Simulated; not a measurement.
# YbAg2Si2P, PBE: a self-consistent calculation at fixed positions

Program: an electronic-structure code (development build), plane waves with its own PAW datasets. The cell is a crystal's, with a point defect. It was generated, and needn't be a real material.

## Input

Lengths are in Å, energies in eV and positions fractional. Keys for the starting density, mixing and convergence are left out.

```yaml
crystal:
  lattice:
    - [0.029551, 4.356114, -0.002794]
    - [4.359535, 0.029551, -0.075063]
    - [2.293268, 2.196507, -5.699561]
  atoms:
    - { symbol: Yb, position: [0.968867, 0.975943, 0.036292] }
    - { symbol: Ag, position: [0.727864, 0.250391, 0.50721] }
    - { symbol: Ag, position: [0.229954, 0.743023, 0.49083] }
    - { symbol: Si, position: [0.407573, 0.354763, 0.242167] }
    - { symbol: Si, position: [0.649518, 0.652834, 0.751193] }
    - { symbol: P, position: [0.250594, 0.52207, 0.033575] }
kpoints:
  mp_grid: { grid: [5, 5, 3], shift: [0.5, 0.5, 0.5] }
magnetization:
  spin_polarized: false
scf:
  occupations: { method: methfessel_paxton, width: 0.0221 }
  lower_state_search: "off"
hamiltonian:
  pseudopotentials: { kind: paw }
  xc: pbe
basis:
  ecutwfc: 420
```

## Result

- Free energy: -30997.3574 eV per cell, -5166.2262 eV per atom (its zero depends on the PAW datasets)
- Energy extrapolated to zero smearing: -30997.3575 eV per cell
- Valence electrons: 75
- k-points at the start of the run: 38
- Spin: not polarised

Electrons near each atom are the smooth valence density's integral over a sphere (radii in Å: Yb 1.40, Ag 1.40, Si 1.40, P 1.39). The spheres may overlap, only waves up to 11 Å⁻¹ are summed, and the values aren't ionic charges.

| Atom | Electrons |
|---|---|
| Yb 1 | 22.26 |
| Ag 2 | 18.21 |
| Ag 3 | 18.20 |
| Si 4 | 4.40 |
| Si 5 | 3.83 |
| P 6 | 5.95 |

Long-wave Fourier components of the smooth valence density, as its integral over the cell times exp(-iG·r), in electrons:

| h k l | d, Å | Re | Im |
|---|---|---|---|
| 0 0 1 | 5.658 | -9.01 | -5.78 |
| 0 1 1 | 4.114 | 15.1 | -0.35 |
| 1 0 1 | 4.066 | 14.3 | -3.27 |
| 1 0 0 | 4.064 | 15.6 | 1.21 |
| 0 1 0 | 4.020 | 12.7 | 3.31 |
| 1 1 1 | 3.102 | -5.69 | -0.62 |
| 1 -1 0 | 3.060 | -6.86 | -0.54 |
| 0 1 2 | 2.902 | 11.7 | -3.90 |
| 1 0 2 | 2.853 | 18.3 | -5.54 |
| 1 0 -1 | 2.850 | 17.6 | 4.73 |
| 0 0 2 | 2.829 | 37.9 | -7.56 |
| 0 1 -1 | 2.804 | 13.6 | 5.63 |
| 1 1 2 | 2.749 | 39.8 | 3.37 |
| 1 -1 -1 | 2.719 | 37.8 | 8.01 |

This state isn't known to be the ground state.
